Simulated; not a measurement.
# Li2O3Pr, a composed functional: a self-consistent calculation at fixed positions

Program: an electronic-structure code (development build), plane waves with its own PAW datasets. The cell is strained, with displaced atoms. It was generated, and needn't be a real material.

## Input

Lengths are in Å, energies in eV and positions fractional. Keys for the starting density, mixing and convergence are left out.

```yaml
crystal:
  lattice:
    - [-0.002085, 4.431308, 0.000223]
    - [4.7615, -2.217895, -0.000302]
    - [0.000139, -0.000175, -3.475451]
  atoms:
    - { symbol: Li, position: [0.625027, 0.310493, 0.503256] }
    - { symbol: Li, position: [0.318882, 0.661546, 0.511962] }
    - { symbol: O, position: [0.486783, 0.983757, 0.017991] }
    - { symbol: O, position: [0.802176, 0.697537, 0.466771] }
    - { symbol: O, position: [0.128114, 0.309944, 0.517979] }
    - { symbol: Pr, position: [0.010413, 0.020974, 0.991397] }
kpoints:
  mp_grid: { grid: [5, 4, 5], shift: [0.5, 0.0, 0.5] }
magnetization:
  spin_polarized: false
scf:
  occupations: { method: fermi_dirac, width: 0.138 }
  lower_state_search: "off"
hamiltonian:
  pseudopotentials: { kind: paw }
  xc: { exchange: { rpw86: 0.27, rpbe: 0.73 }, correlation: pbesol }
basis:
  ecutwfc: 420
```

## Result

- Free energy: -9103.2176 eV per cell, -1517.2029 eV per atom (its zero depends on the PAW datasets)
- Energy extrapolated to zero smearing: -9103.0103 eV per cell
- Valence electrons: 37
- k-points at the start of the run: 51
- Spin: not polarised

Electrons near each atom are the smooth valence density's integral over a sphere (radii in Å: Li 1.40, O 0.95, Pr 1.40). The spheres may overlap, only waves up to 11 Å⁻¹ are summed, and the values aren't ionic charges.

| Atom | Electrons |
|---|---|
| Li 1 | 3.26 |
| Li 2 | 3.82 |
| O 3 | 5.67 |
| O 4 | 5.66 |
| O 5 | 5.75 |
| Pr 6 | 10.71 |

Long-wave Fourier components of the smooth valence density, as its integral over the cell times exp(-iG·r), in electrons:

| h k l | d, Å | Re | Im |
|---|---|---|---|
| 0 1 0 | 4.761 | 8.37 | -0.65 |
| 1 -1 0 | 4.019 | 6.86 | 2.02 |
| 1 0 0 | 4.016 | 5.45 | -0.17 |
| 0 0 1 | 3.475 | -2.26 | -0.48 |
| 0 1 1 | 2.807 | 15.3 | -0.28 |
| 0 1 -1 | 2.807 | 12.6 | 0.10 |
| 1 -1 -1 | 2.629 | -1.82 | -0.93 |
| 1 -1 1 | 2.629 | -3.91 | -0.64 |
| 1 0 -1 | 2.628 | -3.00 | -1.83 |
| 1 0 1 | 2.628 | -0.55 | -0.48 |
| 1 -2 0 | 2.581 | -3.73 | -0.68 |
| 1 1 0 | 2.579 | -4.23 | -2.30 |
| 0 2 0 | 2.380 | -0.35 | -0.32 |
| 2 -1 0 | 2.216 | 15.9 | 4.09 |

This state isn't known to be the ground state.
